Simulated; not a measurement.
# Ir6Sn5B2, PBE: a self-consistent calculation at fixed positions

Program: an electronic-structure code (development build), plane waves with its own PAW datasets. The cell is strained, with displaced atoms. It was generated, and needn't be a real material.

## Input

Lengths are in Å, energies in eV and positions fractional. Keys for the starting density, mixing and convergence are left out.

```yaml
crystal:
  lattice:
    - [6.524638, -0.106879, -0.017301]
    - [-3.354879, 5.705188, -0.082857]
    - [-0.014681, -0.089664, 5.457717]
  atoms:
    - { symbol: Ir, position: [0.227431, 0.968131, 0.245812] }
    - { symbol: Ir, position: [0.723765, 0.748145, 0.746565] }
    - { symbol: Ir, position: [0.988839, 0.259874, 0.240395] }
    - { symbol: Ir, position: [0.254874, 0.999341, 0.767682] }
    - { symbol: Ir, position: [0.738936, 0.742497, 0.260423] }
    - { symbol: Ir, position: [0.984782, 0.246955, 0.756147] }
    - { symbol: Sn, position: [0.324849, 0.651566, 0.494098] }
    - { symbol: Sn, position: [0.681907, 0.355426, 0.491801] }
    - { symbol: Sn, position: [0.016228, 0.592696, 0.00699] }
    - { symbol: Sn, position: [0.596954, 0.007858, 0.992856] }
    - { symbol: Sn, position: [0.419259, 0.398935, 0.002455] }
    - { symbol: B, position: [0.997911, 0.996475, 0.999254] }
    - { symbol: B, position: [0.99525, 0.99528, 0.511834] }
kpoints:
  mp_grid: { grid: [3, 3, 4], shift: [0.5, 0.0, 0.5] }
magnetization:
  spin_polarized: false
scf:
  occupations: { method: fermi_dirac }
  lower_state_search: "off"
hamiltonian:
  pseudopotentials: { kind: paw }
  xc: pbe
basis:
  ecutwfc: 420
```

## Result

- Free energy: -102045.5232 eV per cell, -7849.6556 eV per atom (its zero depends on the PAW datasets)
- Energy extrapolated to zero smearing: -102045.4676 eV per cell
- Valence electrons: 178
- k-points at the start of the run: 18
- Spin: not polarised

Electrons near each atom are the smooth valence density's integral over a sphere (radii in Å: Ir 1.40, Sn 1.40, B 1.15). The spheres may overlap, only waves up to 11 Å⁻¹ are summed, and the values aren't ionic charges.

| Atom | Electrons |
|---|---|
| Ir 1 | 16.47 |
| Ir 2 | 16.46 |
| Ir 3 | 16.44 |
| Ir 4 | 16.46 |
| Ir 5 | 16.45 |
| Ir 6 | 16.46 |
| Sn 7 | 12.38 |
| Sn 8 | 12.32 |
| Sn 9 | 12.74 |
| Sn 10 | 12.74 |
| Sn 11 | 12.62 |
| B 12 | 3.55 |
| B 13 | 3.36 |

Long-wave Fourier components of the smooth valence density, as its integral over the cell times exp(-iG·r), in electrons:

| h k l | d, Å | Re | Im |
|---|---|---|---|
| 1 -1 0 | 5.730 | 9.74 | 1.72 |
| 0 1 0 | 5.647 | 10.5 | 2.32 |
| 1 0 0 | 5.569 | 13.5 | 2.44 |
| 0 0 1 | 5.455 | 13.6 | -1.04 |
| 0 1 -1 | 3.990 | 4.71 | -6.72 |
| 1 -1 1 | 3.973 | -1.82 | 0.15 |
| 1 0 -1 | 3.939 | 3.41 | 0.43 |
| 1 -1 -1 | 3.929 | 2.88 | -2.43 |
| 0 1 1 | 3.861 | 9.55 | -0.18 |
| 1 0 1 | 3.856 | 2.59 | -6.44 |
| 1 -2 0 | 3.308 | -12.9 | -27.5 |
| 2 -1 0 | 3.261 | -22.3 | 27.1 |
| 1 1 0 | 3.215 | -6.53 | -27.0 |
| 2 -2 0 | 2.865 | -9.88 | -1.60 |

This state isn't known to be the ground state.
